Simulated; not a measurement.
# Sb2CeAg2, PBE: a self-consistent calculation at fixed positions

Program: an electronic-structure code (development build), plane waves with its own PAW datasets. The cell is a known structure type with other elements put in, at an estimated volume. It was generated, and needn't be a real material.

## Input

Lengths are in Å, energies in eV and positions fractional. Keys for the starting density, mixing and convergence are left out.

```yaml
crystal:
  lattice:
    - [0.0, 4.518508, 0.0]
    - [4.518508, 0.0, 0.0]
    - [2.259254, 2.259254, -5.660105]
  atoms:
    - { symbol: Sb, position: [0.378, 0.378, 0.244] }
    - { symbol: Sb, position: [0.622, 0.622, 0.756] }
    - { symbol: Ce, position: [0.0, 0.0, 0.0] }
    - { symbol: Ag, position: [0.75, 0.25, 0.5] }
    - { symbol: Ag, position: [0.25, 0.75, 0.5] }
kpoints:
  mp_grid: { grid: [4, 4, 3], shift: [0.0, 0.0, 0.5] }
magnetization:
  spin_polarized: false
scf:
  occupations: { method: fermi_dirac }
  lower_state_search: "off"
hamiltonian:
  pseudopotentials: { kind: paw }
  xc: pbe
basis:
  ecutwfc: 420
```

## Result

- Free energy: -34726.7354 eV per cell, -6945.3471 eV per atom (its zero depends on the PAW datasets)
- Energy extrapolated to zero smearing: -34726.5866 eV per cell
- Valence electrons: 80
- k-points at the start of the run: 17
- Spin: not polarised

Electrons near each atom are the smooth valence density's integral over a sphere (radii in Å: Sb 1.40, Ce 1.40, Ag 1.40). The spheres may overlap, only waves up to 11 Å⁻¹ are summed, and the values aren't ionic charges.

| Atom | Electrons |
|---|---|
| Sb 1 | 13.34 |
| Sb 2 | 13.34 |
| Ce 3 | 9.29 |
| Ag 4 | 18.27 |
| Ag 5 | 18.27 |

Long-wave Fourier components of the smooth valence density, as its integral over the cell times exp(-iG·r), in electrons:

| h k l | d, Å | Re | Im |
|---|---|---|---|
| 0 0 1 | 5.660 | -23.7 | 0.00 |
| 0 1 0 | 4.197 | -9.04 | 0.00 |
| 0 1 1 | 4.197 | -9.02 | 0.00 |
| 1 0 0 | 4.197 | -9.04 | 0.00 |
| 1 0 1 | 4.197 | -9.02 | 0.00 |
| 1 1 1 | 3.195 | -2.72 | 0.00 |
| 1 -1 0 | 3.195 | -2.71 | 0.00 |
| 0 1 2 | 2.896 | 15.8 | 0.00 |
| 0 1 -1 | 2.896 | 15.8 | 0.00 |
| 1 0 2 | 2.896 | 15.8 | 0.00 |
| 1 0 -1 | 2.896 | 15.8 | 0.00 |
| 0 0 2 | 2.830 | 11.3 | 0.00 |
| 1 1 0 | 2.782 | 28.4 | 0.00 |
| 1 1 2 | 2.782 | 28.4 | 0.00 |

This state isn't known to be the ground state.
